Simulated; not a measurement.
# Bi2Mg2Ba, a composed functional: a self-consistent calculation at fixed positions

Program: an electronic-structure code (development build), plane waves with its own PAW datasets. The cell matches entry 7221204 of the Crystallography Open Database, at 1.002 times its volume per atom.

## Input

Lengths are in Å, energies in eV and positions fractional. Keys for the starting density, mixing and convergence are left out.

```yaml
crystal:
  lattice:
    - [2.431606, 4.211661, 0.0]
    - [-2.431606, 4.211661, 0.0]
    - [0.0, 0.0, 8.225431]
  atoms:
    - { symbol: Bi, position: [0.3333, 0.3334, 0.2641] }
    - { symbol: Bi, position: [0.6667, 0.6666, 0.7359] }
    - { symbol: Mg, position: [0.3333, 0.3334, 0.6274] }
    - { symbol: Mg, position: [0.6667, 0.6666, 0.3726] }
    - { symbol: Ba, position: [0.0, 0.0, 0.0] }
kpoints:
  mp_grid: { grid: [3, 3, 1], shift: [0, 0, 0] }
magnetization:
  spin_polarized: false
scf:
  occupations: { method: fermi_dirac, width: 0.0228 }
hamiltonian:
  pseudopotentials: { kind: paw }
  xc: { exchange: pbe, correlation: pbe, exx: { coeff: 0.105 } }
basis:
  ecutwfc: 420
```

## Result

The hybrid ran on the mesh above. Its free energy and density were then corrected to a 4×4×3 mesh, by adding the change that a PBE run showed between the two meshes.

- Free energy: -34596.0899 eV per cell, -6919.2180 eV per atom (its zero depends on the PAW datasets)
- Valence electrons: 60
- k-points at the start of the run: 4
- Spin: not polarised

Electrons near each atom are the smooth valence density's integral over a sphere (radii in Å: Bi 1.40, Mg 1.40, Ba 1.40). The spheres may overlap, only waves up to 11 Å⁻¹ are summed, and the values aren't ionic charges.

| Atom | Electrons |
|---|---|
| Bi 1 | 13.04 |
| Bi 2 | 13.04 |
| Mg 3 | 8.84 |
| Mg 4 | 8.84 |
| Ba 5 | 7.35 |

Long-wave Fourier components of the smooth valence density, as its integral over the cell times exp(-iG·r), in electrons:

| h k l | d, Å | Re | Im |
|---|---|---|---|
| 0 0 1 | 8.225 | -7.07 | 0.00 |
| 0 1 0 | 4.212 | -13.3 | 0.00 |
| 1 1 0 | 4.212 | -13.3 | 0.00 |
| 1 0 0 | 4.212 | -13.3 | 0.00 |
| 0 0 2 | 4.113 | -15.9 | 0.00 |
| 0 1 1 | 3.749 | 3.66 | 0.00 |
| 0 1 -1 | 3.749 | 18.4 | 0.00 |
| 1 0 1 | 3.749 | 3.65 | 0.00 |
| 1 0 -1 | 3.749 | 18.3 | 0.00 |
| 1 1 1 | 3.749 | 18.3 | 0.00 |
| 1 1 -1 | 3.749 | 3.65 | 0.00 |
| 0 1 2 | 2.942 | 1.37 | 0.00 |
| 0 1 -2 | 2.942 | 20.9 | 0.00 |
| 1 0 2 | 2.942 | 1.36 | 0.00 |

This state isn't known to be the ground state.
